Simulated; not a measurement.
# Zn2Ce2, PBE +U: a self-consistent calculation at fixed positions

Program: an electronic-structure code (development build), plane waves with its own PAW datasets. The cell matches entry 1524573 of the Crystallography Open Database, at 0.992 times its volume per atom.

## Input

Lengths are in Å, energies in eV and positions fractional. Keys for the starting density, mixing and convergence are left out.

```yaml
crystal:
  lattice:
    - [3.68665713, 0.0, 0.0]
    - [0.0, 3.68665713, 0.0]
    - [0.0, 0.0, 7.37331426]
  atoms:
    - { symbol: Zn, position: [0.5, 0.5, 0.25] }
    - { symbol: Zn, position: [0.5, 0.5, 0.75] }
    - { symbol: Ce, position: [0.0, 0.0, 0.0], spin: 1.0 }
    - { symbol: Ce, position: [0.0, 0.0, 0.5], spin: -1.0 }
  symmetry: { detect: false, time_reversal: true }
kpoints:
  mp_grid: { grid: [5, 5, 3], shift: [0.0, 0.0, 0.5] }
magnetization:
  spin_polarized: true
scf:
  occupations: { method: fermi_dirac }
  lower_state_search: "off"
hamiltonian:
  pseudopotentials: { kind: paw }
  xc: pbe
  hubbard:
    projectors: all-electron-ortho-atomic
    sites: [{ species: Ce, l: f, u_eff: 4.53 }]
basis:
  ecutwfc: 420
```

## Result

- Free energy: -19789.0683 eV per cell, -4947.2671 eV per atom (its zero depends on the PAW datasets)
- Energy extrapolated to zero smearing: -19789.0178 eV per cell
- Valence electrons: 48
- k-points at the start of the run: 38
- Spin: collinear
- Total spin moment of the cell: about 0.0 μB

Electrons near each atom are the smooth valence density's integral over a sphere (radii in Å: Zn 1.40, Ce 1.40). The spheres may overlap, only waves up to 11 Å⁻¹ are summed, and the values aren't ionic charges. The spin moments are the program's own, from other spheres that don't overlap.

| Atom | Electrons | Spin moment, μB |
|---|---|---|
| Zn 1 | 11.22 | 0.00 |
| Zn 2 | 11.22 | 0.00 |
| Ce 3 | 9.32 | 0.99 |
| Ce 4 | 9.32 | -0.99 |

Long-wave Fourier components of the smooth valence density, as its integral over the cell times exp(-iG·r), in electrons:

| h k l | d, Å | Re | Im |
|---|---|---|---|
| 0 0 2 | 3.687 | -6.49 | 0.00 |
| 0 1 0 | 3.687 | -6.49 | 0.00 |
| 1 0 0 | 3.687 | -6.49 | 0.00 |
| 0 1 2 | 2.607 | 22.3 | 0.00 |
| 0 1 -2 | 2.607 | 22.3 | 0.00 |
| 1 0 2 | 2.607 | 22.3 | 0.00 |
| 1 0 -2 | 2.607 | 22.3 | 0.00 |
| 1 1 0 | 2.607 | 22.4 | 0.00 |
| 1 -1 0 | 2.607 | 22.4 | 0.00 |
| 1 1 2 | 2.128 | -9.18 | 0.00 |
| 1 1 -2 | 2.128 | -9.18 | 0.00 |
| 1 -1 2 | 2.128 | -9.18 | 0.00 |
| 1 -1 -2 | 2.128 | -9.18 | 0.00 |
| 0 0 4 | 1.843 | 13.8 | 0.00 |

This state isn't known to be the ground state. An open f shell has many self-consistent states, and a run often ends in a higher one.
